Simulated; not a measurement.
# Si8Mg4, PBE: a self-consistent calculation at fixed positions

Program: an electronic-structure code (development build), plane waves with its own PAW datasets. The cell is a slab in vacuum. It was generated, and needn't be a real material.

## Input

Lengths are in Å, energies in eV and positions fractional. Keys for the starting density, mixing and convergence are left out.

```yaml
crystal:
  lattice:
    - [3.479135, 0.0, 0.0]
    - [0.094062, 5.279808, 0.0]
    - [0.0, 0.0, 18.363996]
  atoms:
    - { symbol: Si, position: [0.02442, 0.301077, 0.112981] }
    - { symbol: Si, position: [0.049442, 0.285952, 0.399746] }
    - { symbol: Si, position: [0.544365, 0.194119, 0.260231] }
    - { symbol: Si, position: [0.575672, 0.174485, 0.549251] }
    - { symbol: Si, position: [0.039703, 0.683663, 0.228921] }
    - { symbol: Si, position: [0.061541, 0.683984, 0.514171] }
    - { symbol: Si, position: [0.497156, 0.792863, 0.086125] }
    - { symbol: Si, position: [0.542934, 0.800636, 0.365809] }
    - { symbol: Mg, position: [0.019633, 0.996062, 0.026772] }
    - { symbol: Mg, position: [0.050893, 0.994305, 0.316908] }
    - { symbol: Mg, position: [0.515457, 0.493092, 0.169527] }
    - { symbol: Mg, position: [0.564624, 0.490066, 0.457875] }
kpoints:
  mp_grid: { grid: [5, 4, 1], shift: [0.5, 0.5, 0.0] }
magnetization:
  spin_polarized: false
scf:
  occupations: { method: fermi_dirac }
  lower_state_search: "off"
hamiltonian:
  pseudopotentials: { kind: paw }
  xc: pbe
basis:
  ecutwfc: 420
```

## Result

- Free energy: -12760.4378 eV per cell, -1063.3698 eV per atom (its zero depends on the PAW datasets)
- Energy extrapolated to zero smearing: -12760.3249 eV per cell
- Valence electrons: 72
- k-points at the start of the run: 10
- Spin: not polarised

Electrons near each atom are the smooth valence density's integral over a sphere (radii in Å: Si 1.40, Mg 1.40). The spheres may overlap, only waves up to 11 Å⁻¹ are summed, and the values aren't ionic charges.

| Atom | Electrons |
|---|---|
| Si 1 | 3.31 |
| Si 2 | 3.30 |
| Si 3 | 3.27 |
| Si 4 | 2.78 |
| Si 5 | 3.25 |
| Si 6 | 3.04 |
| Si 7 | 3.30 |
| Si 8 | 3.33 |
| Mg 9 | 9.38 |
| Mg 10 | 10.36 |
| Mg 11 | 10.26 |
| Mg 12 | 10.08 |

Long-wave Fourier components of the smooth valence density, as its integral over the cell times exp(-iG·r), in electrons:

| h k l | d, Å | Re | Im |
|---|---|---|---|
| 0 0 1 | 18.364 | -5.80 | -37.8 |
| 0 0 2 | 9.182 | 7.99 | -2.26 |
| 0 0 3 | 6.121 | -2.44 | -8.93 |
| 0 1 0 | 5.280 | -0.07 | -0.37 |
| 0 1 1 | 5.074 | 8.85 | 2.16 |
| 0 1 -1 | 5.074 | 8.33 | 0.66 |
| 0 0 4 | 4.591 | 5.47 | -2.97 |
| 0 1 2 | 4.577 | -1.08 | 6.71 |
| 0 1 -2 | 4.577 | -0.24 | -6.58 |
| 0 1 3 | 3.998 | 29.8 | 5.53 |
| 0 1 -3 | 3.998 | 29.3 | -2.96 |
| 0 0 5 | 3.673 | -0.73 | -2.35 |
| 1 0 0 | 3.479 | 0.07 | 0.23 |
| 0 1 4 | 3.464 | 5.45 | -26.2 |

This state isn't known to be the ground state.
